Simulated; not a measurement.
# Bi3H2, r2SCAN: a self-consistent calculation at fixed positions

Program: an electronic-structure code (development build), plane waves with its own PAW datasets. The cell is a known structure type with other elements put in, at an estimated volume. It was generated, and needn't be a real material.

## Input

Lengths are in Å, energies in eV and positions fractional. Keys for the starting density, mixing and convergence are left out.

```yaml
crystal:
  lattice:
    - [-2.042224, 3.385907, 4.230582]
    - [4.084448, 0.0, 0.0]
    - [2.042224, 3.385907, -4.230582]
  atoms:
    - { symbol: Bi, position: [0.0, 0.0, 0.0] }
    - { symbol: Bi, position: [0.7032, 0.5, 0.7032] }
    - { symbol: Bi, position: [0.2968, 0.5, 0.2968] }
    - { symbol: H, position: [0.7245, 0.2245, 0.2755] }
    - { symbol: H, position: [0.2755, 0.7755, 0.7245] }
kpoints:
  mp_grid: { grid: [4, 5, 4], shift: [0.0, 0.0, 0.0] }
magnetization:
  spin_polarized: false
scf:
  occupations: { method: fermi_dirac }
  lower_state_search: "off"
hamiltonian:
  pseudopotentials: { kind: paw }
  xc: r2scan
basis:
  ecutwfc: 500
```

## Result

- Free energy: -37259.0635 eV per cell, -7451.8127 eV per atom (its zero depends on the PAW datasets)
- Energy extrapolated to zero smearing: -37259.0228 eV per cell
- Valence electrons: 47
- k-points at the start of the run: 27
- Spin: not polarised

Electrons near each atom are the smooth valence density's integral over a sphere (radii in Å: Bi 1.40, H 0.66). The spheres may overlap, only waves up to 11 Å⁻¹ are summed, and the values aren't ionic charges.

| Atom | Electrons |
|---|---|
| Bi 1 | 12.95 |
| Bi 2 | 12.85 |
| Bi 3 | 12.85 |
| H 4 | 0.50 |
| H 5 | 0.50 |

Long-wave Fourier components of the smooth valence density, as its integral over the cell times exp(-iG·r), in electrons:

| h k l | d, Å | Re | Im |
|---|---|---|---|
| 0 0 1 | 5.287 | 4.69 | 0.00 |
| 1 0 0 | 5.287 | 4.69 | 0.00 |
| 1 0 -1 | 4.231 | 29.8 | 0.00 |
| 0 1 0 | 3.678 | -9.21 | 0.00 |
| 1 -1 -1 | 3.678 | -9.21 | 0.00 |
| 0 1 1 | 3.498 | 12.8 | 0.00 |
| 1 -1 0 | 3.498 | 12.8 | 0.00 |
| 1 0 1 | 3.386 | -4.27 | 0.00 |
| 0 1 -1 | 2.696 | 12.2 | 0.00 |
| 1 1 0 | 2.696 | 12.2 | 0.00 |
| 1 -1 -2 | 2.696 | 12.2 | 0.00 |
| 2 -1 -1 | 2.696 | 12.2 | 0.00 |
| 0 0 2 | 2.643 | -5.62 | 0.00 |
| 2 0 0 | 2.643 | -5.62 | 0.00 |

This state isn't known to be the ground state.
